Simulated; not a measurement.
# S8Ho4Cd2, r2SCAN +U: a self-consistent calculation at fixed positions

Program: an electronic-structure code (development build), plane waves with its own PAW datasets. The cell is a known structure type with other elements put in, at an estimated volume. It was generated, and needn't be a real material.

## Input

Lengths are in Å, energies in eV and positions fractional. Keys for the starting density, mixing and convergence are left out.

```yaml
crystal:
  lattice:
    - [0.0, 5.567279, 5.567279]
    - [5.567279, 0.0, 5.567279]
    - [5.567279, 5.567279, 0.0]
  atoms:
    - { symbol: S, position: [0.377, 0.377, 0.377] }
    - { symbol: S, position: [0.381, 0.873, 0.873] }
    - { symbol: S, position: [0.377, 0.377, 0.869] }
    - { symbol: S, position: [0.873, 0.381, 0.873] }
    - { symbol: S, position: [0.869, 0.377, 0.377] }
    - { symbol: S, position: [0.873, 0.873, 0.873] }
    - { symbol: S, position: [0.377, 0.869, 0.377] }
    - { symbol: S, position: [0.873, 0.873, 0.381] }
    - { symbol: Ho, position: [0.625, 0.625, 0.625] }
    - { symbol: Ho, position: [0.125, 0.625, 0.625] }
    - { symbol: Ho, position: [0.625, 0.625, 0.125] }
    - { symbol: Ho, position: [0.625, 0.125, 0.625] }
    - { symbol: Cd, position: [0.0, 0.0, 0.0] }
    - { symbol: Cd, position: [0.25, 0.25, 0.25] }
kpoints:
  mp_grid: { grid: [3, 3, 3], shift: [0.0, 0.0, 0.0] }
magnetization:
  spin_polarized: false
scf:
  occupations: { method: gaussian, width: 0.2582 }
hamiltonian:
  pseudopotentials: { kind: paw }
  xc: r2scan
  hubbard: { projectors: atomic, sites: [{ species: Ho, l: f, u_eff: 3.44 }] }
basis:
  ecutwfc: 500
```

## Result

- Free energy: -69115.0662 eV per cell, -4936.7904 eV per atom (its zero depends on the PAW datasets)
- Energy extrapolated to zero smearing: -69115.0471 eV per cell
- Valence electrons: 172
- k-points at the start of the run: 14 (the crystal's symmetry wasn't imposed)
- Spin: not polarised

Electrons near each atom are the smooth valence density's integral over a sphere (radii in Å: S 1.32, Ho 1.40, Cd 1.40). The spheres may overlap, only waves up to 11 Å⁻¹ are summed, and the values aren't ionic charges.

| Atom | Electrons |
|---|---|
| S 1 | 5.44 |
| S 2 | 5.44 |
| S 3 | 5.44 |
| S 4 | 5.43 |
| S 5 | 5.44 |
| S 6 | 5.44 |
| S 7 | 5.43 |
| S 8 | 5.44 |
| Ho 9 | 18.76 |
| Ho 10 | 18.75 |
| Ho 11 | 18.75 |
| Ho 12 | 18.75 |
| Cd 13 | 18.83 |
| Cd 14 | 18.83 |

Eigenvalues of the Hubbard occupation matrices (for one spin):

- Ho 9 4f: 0.05 0.08 1.00 1.00 1.00 1.00 1.00
- Ho 10 4f: 0.05 0.08 1.00 1.00 1.00 1.00 1.00
- Ho 11 4f: 0.05 0.08 1.00 1.00 1.00 1.00 1.00
- Ho 12 4f: 0.05 0.08 1.00 1.00 1.00 1.00 1.00

Long-wave Fourier components of the smooth valence density, as its integral over the cell times exp(-iG·r), in electrons:

| h k l | d, Å | Re | Im |
|---|---|---|---|
| 0 0 1 | 6.428 | -8.68 | 8.68 |
| 0 1 0 | 6.428 | -8.68 | 8.68 |
| 1 0 0 | 6.428 | -8.68 | 8.68 |
| 1 1 1 | 6.428 | -8.68 | -8.68 |
| 0 1 -1 | 3.937 | 31.0 | 0.00 |
| 1 0 -1 | 3.937 | 31.0 | 0.00 |
| 1 1 2 | 3.937 | 30.9 | 0.00 |
| 1 2 1 | 3.937 | 31.0 | 0.00 |
| 1 -1 0 | 3.937 | 31.0 | 0.00 |
| 2 1 1 | 3.937 | 30.9 | 0.00 |
| 0 1 2 | 3.357 | 34.6 | 34.6 |
| 0 2 1 | 3.357 | 34.6 | 34.6 |
| 1 0 2 | 3.357 | 34.6 | 34.6 |
| 1 1 -1 | 3.357 | 34.6 | -34.6 |

This state isn't known to be the ground state.
